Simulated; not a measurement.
# BaYb2NiO5, PBE: a self-consistent calculation at fixed positions

Program: an electronic-structure code (development build), plane waves with its own PAW datasets. The cell matches entry 1006060 of the Crystallography Open Database, at 0.992 times its volume per atom.

## Input

Lengths are in Å, energies in eV and positions fractional. Keys for the starting density, mixing and convergence are left out.

```yaml
crystal:
  lattice:
    - [0.0, 5.690833, 0.0]
    - [3.734421, 0.0, 0.0]
    - [1.867211, 2.845417, -5.504672]
  atoms:
    - { symbol: Ba, position: [0.5, 0.5, 0.0] }
    - { symbol: Yb, position: [0.20323, 0.70323, 0.59354] }
    - { symbol: Yb, position: [0.79677, 0.29677, 0.40646] }
    - { symbol: Ni, position: [0.0, 0.0, 0.0] }
    - { symbol: O, position: [0.3897, 0.1504, 0.6992] }
    - { symbol: O, position: [0.9111, 0.1504, 0.6992] }
    - { symbol: O, position: [0.6103, 0.8496, 0.3008] }
    - { symbol: O, position: [0.0889, 0.8496, 0.3008] }
    - { symbol: O, position: [0.0, 0.5, 0.0] }
kpoints:
  mp_grid: { grid: [4, 5, 3], shift: [0.5, 0.5, 0.5] }
magnetization:
  spin_polarized: false
scf:
  occupations: { method: fermi_dirac }
  lower_state_search: "off"
hamiltonian:
  pseudopotentials: { kind: paw }
  xc: pbe
basis:
  ecutwfc: 420
```

## Result

- Free energy: -42225.3593 eV per cell, -4691.7066 eV per atom (its zero depends on the PAW datasets)
- Energy extrapolated to zero smearing: -42225.1058 eV per cell
- Valence electrons: 106
- k-points at the start of the run: 30
- Spin: not polarised

Electrons near each atom are the smooth valence density's integral over a sphere (radii in Å: Ba 1.40, Yb 1.40, Ni 1.38, O 0.95). The spheres may overlap, only waves up to 11 Å⁻¹ are summed, and the values aren't ionic charges.

| Atom | Electrons |
|---|---|
| Ba 1 | 7.38 |
| Yb 2 | 22.28 |
| Yb 3 | 22.28 |
| Ni 4 | 18.18 |
| O 5 | 5.67 |
| O 6 | 5.67 |
| O 7 | 5.67 |
| O 8 | 5.67 |
| O 9 | 5.79 |

Long-wave Fourier components of the smooth valence density, as its integral over the cell times exp(-iG·r), in electrons:

| h k l | d, Å | Re | Im |
|---|---|---|---|
| 0 0 1 | 5.505 | -13.0 | 0.00 |
| 1 0 0 | 5.055 | 27.7 | 0.00 |
| 1 0 1 | 5.055 | 27.7 | 0.00 |
| 0 1 0 | 3.537 | 6.30 | 0.00 |
| 0 1 1 | 3.537 | 6.30 | 0.00 |
| 1 1 1 | 3.122 | -19.7 | 0.00 |
| 1 -1 0 | 3.122 | -19.7 | 0.00 |
| 1 0 -1 | 3.084 | -12.3 | 0.00 |
| 1 0 2 | 3.084 | -12.3 | 0.00 |
| 2 0 1 | 2.845 | 34.9 | 0.00 |
| 0 0 2 | 2.752 | 18.3 | 0.00 |
| 1 1 0 | 2.716 | 36.7 | 0.00 |
| 1 1 2 | 2.716 | 36.7 | 0.00 |
| 1 -1 1 | 2.716 | 36.7 | 0.00 |

This state isn't known to be the ground state.
